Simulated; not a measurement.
# Cd2Ba3Te, r2SCAN: a self-consistent calculation at fixed positions

Program: an electronic-structure code (development build), plane waves with its own PAW datasets. The cell is a crystal's, with a point defect. It was generated, and needn't be a real material.

## Input

Lengths are in Å, energies in eV and positions fractional. Keys for the starting density, mixing and convergence are left out.

```yaml
crystal:
  lattice:
    - [-2.124021, 2.33932, 7.816266]
    - [4.286418, 0.002637, 0.010045]
    - [0.005274, 8.806294, 0.156338]
  atoms:
    - { symbol: Cd, position: [0.015648, 0.983943, 0.005177] }
    - { symbol: Cd, position: [0.99075, 0.025838, 0.493436] }
    - { symbol: Ba, position: [0.751075, 0.359773, 0.30353] }
    - { symbol: Te, position: [0.743226, 0.408584, 0.81009] }
    - { symbol: Ba, position: [0.251173, 0.617312, 0.199509] }
    - { symbol: Ba, position: [0.275986, 0.592516, 0.649966] }
kpoints:
  mp_grid: { grid: [3, 4, 2], shift: [0.5, 0.5, 0.0] }
magnetization:
  spin_polarized: false
scf:
  occupations: { method: fermi_dirac, width: 0.031 }
  lower_state_search: "off"
hamiltonian:
  pseudopotentials: { kind: paw }
  xc: r2scan
basis:
  ecutwfc: 500
```

## Result

- Free energy: -41425.9064 eV per cell, -6904.3177 eV per atom (its zero depends on the PAW datasets)
- Energy extrapolated to zero smearing: -41425.8957 eV per cell
- Valence electrons: 86
- k-points at the start of the run: 12
- Spin: not polarised

Electrons near each atom are the smooth valence density's integral over a sphere (radii in Å: Cd 1.40, Ba 1.40, Te 1.40). The spheres may overlap, only waves up to 11 Å⁻¹ are summed, and the values aren't ionic charges.

| Atom | Electrons |
|---|---|
| Cd 1 | 18.66 |
| Cd 2 | 18.67 |
| Ba 3 | 7.33 |
| Te 4 | 13.95 |
| Ba 5 | 7.34 |
| Ba 6 | 7.31 |

Long-wave Fourier components of the smooth valence density, as its integral over the cell times exp(-iG·r), in electrons:

| h k l | d, Å | Re | Im |
|---|---|---|---|
| 0 0 1 | 8.392 | 0.40 | 3.35 |
| 1 0 0 | 7.778 | 35.4 | 5.95 |
| 1 0 1 | 6.832 | -6.86 | -0.95 |
| 1 0 -1 | 4.998 | 7.55 | 4.55 |
| 1 0 2 | 4.275 | 12.6 | -7.14 |
| 0 0 2 | 4.196 | 13.1 | 3.91 |
| 0 1 0 | 4.137 | 10.2 | -5.14 |
| 1 -1 0 | 4.128 | 15.6 | -4.51 |
| 2 0 1 | 4.026 | -1.66 | -12.8 |
| 2 0 0 | 3.889 | 4.76 | -0.63 |
| 0 1 1 | 3.835 | 1.92 | -4.45 |
| 1 -1 1 | 3.828 | 5.41 | -12.0 |
| 0 1 -1 | 3.598 | -4.26 | 9.29 |
| 1 -1 -1 | 3.591 | -6.63 | -8.43 |

This state isn't known to be the ground state.
